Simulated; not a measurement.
# NaO2Fe, HSE06: a self-consistent calculation at fixed positions

Program: an electronic-structure code (development build), plane waves with its own PAW datasets. The cell is a known structure type with other elements put in, at an estimated volume. It was generated, and needn't be a real material.

## Input

Lengths are in Å, energies in eV and positions fractional. Keys for the starting density, mixing and convergence are left out.

```yaml
crystal:
  lattice:
    - [3.08006042, 0.0, 0.0]
    - [-1.54003021, 2.66741357, 0.0]
    - [0.0, -1.7782727, 5.14735332]
  atoms:
    - { symbol: Na, position: [0.0, 0.0, 0.0], spin: 0.0 }
    - { symbol: O, position: [0.234, 0.468, 0.702], spin: 0.0 }
    - { symbol: O, position: [0.766, 0.532, 0.298], spin: 0.0 }
    - { symbol: Fe, position: [0.5, 0.0, 0.5], spin: 4.0 }
kpoints:
  mp_grid: { grid: [7, 7, 4], shift: [0, 0, 0] }
magnetization:
  spin_polarized: true
scf:
  occupations: { method: fermi_dirac, width: 0.0225 }
hamiltonian:
  pseudopotentials: { kind: paw }
  xc: hse06
basis:
  ecutwfc: 420
```

## Result

- Free energy: -7101.8742 eV per cell, -1775.4686 eV per atom (its zero depends on the PAW datasets)
- Energy extrapolated to zero smearing: -7101.8742 eV per cell
- Valence electrons: 37
- k-points at the start of the run: 60
- Spin: collinear
- Total spin moment of the cell: about 5.0 μB

Electrons near each atom are the smooth valence density's integral over a sphere (radii in Å: Na 1.40, O 0.95, Fe 1.40). The spheres may overlap, only waves up to 11 Å⁻¹ are summed, and the values aren't ionic charges. The spin moments are the program's own, from other spheres that don't overlap.

| Atom | Electrons | Spin moment, μB |
|---|---|---|
| Na 1 | 8.57 | 0.00 |
| O 2 | 5.75 | 0.32 |
| O 3 | 5.75 | 0.32 |
| Fe 4 | 15.58 | 4.07 |

Long-wave Fourier components of the smooth valence density, as its integral over the cell times exp(-iG·r), in electrons:

| h k l | d, Å | Re | Im |
|---|---|---|---|
| 0 0 1 | 5.147 | -9.16 | 0.00 |
| 0 1 -1 | 2.628 | -3.14 | 0.00 |
| 1 0 0 | 2.628 | -3.14 | 0.00 |
| 1 -1 0 | 2.628 | -3.14 | 0.00 |
| 0 0 2 | 2.574 | 9.71 | 0.00 |
| 0 1 0 | 2.521 | 8.37 | 0.00 |
| 1 0 -1 | 2.521 | 8.37 | 0.00 |
| 1 -1 1 | 2.521 | 8.37 | 0.00 |
| 1 0 1 | 2.195 | 21.1 | 0.00 |
| 1 -1 -1 | 2.195 | 21.1 | 0.00 |
| 0 1 -2 | 2.195 | 21.1 | 0.00 |
| 1 0 -2 | 2.019 | -0.10 | 0.00 |
| 1 -1 2 | 2.019 | -0.10 | 0.00 |
| 0 1 1 | 2.019 | -0.10 | 0.00 |

This state isn't known to be the ground state. A hybrid can settle in a wrong state on a partly filled d or f shell, so these values are doubtful.
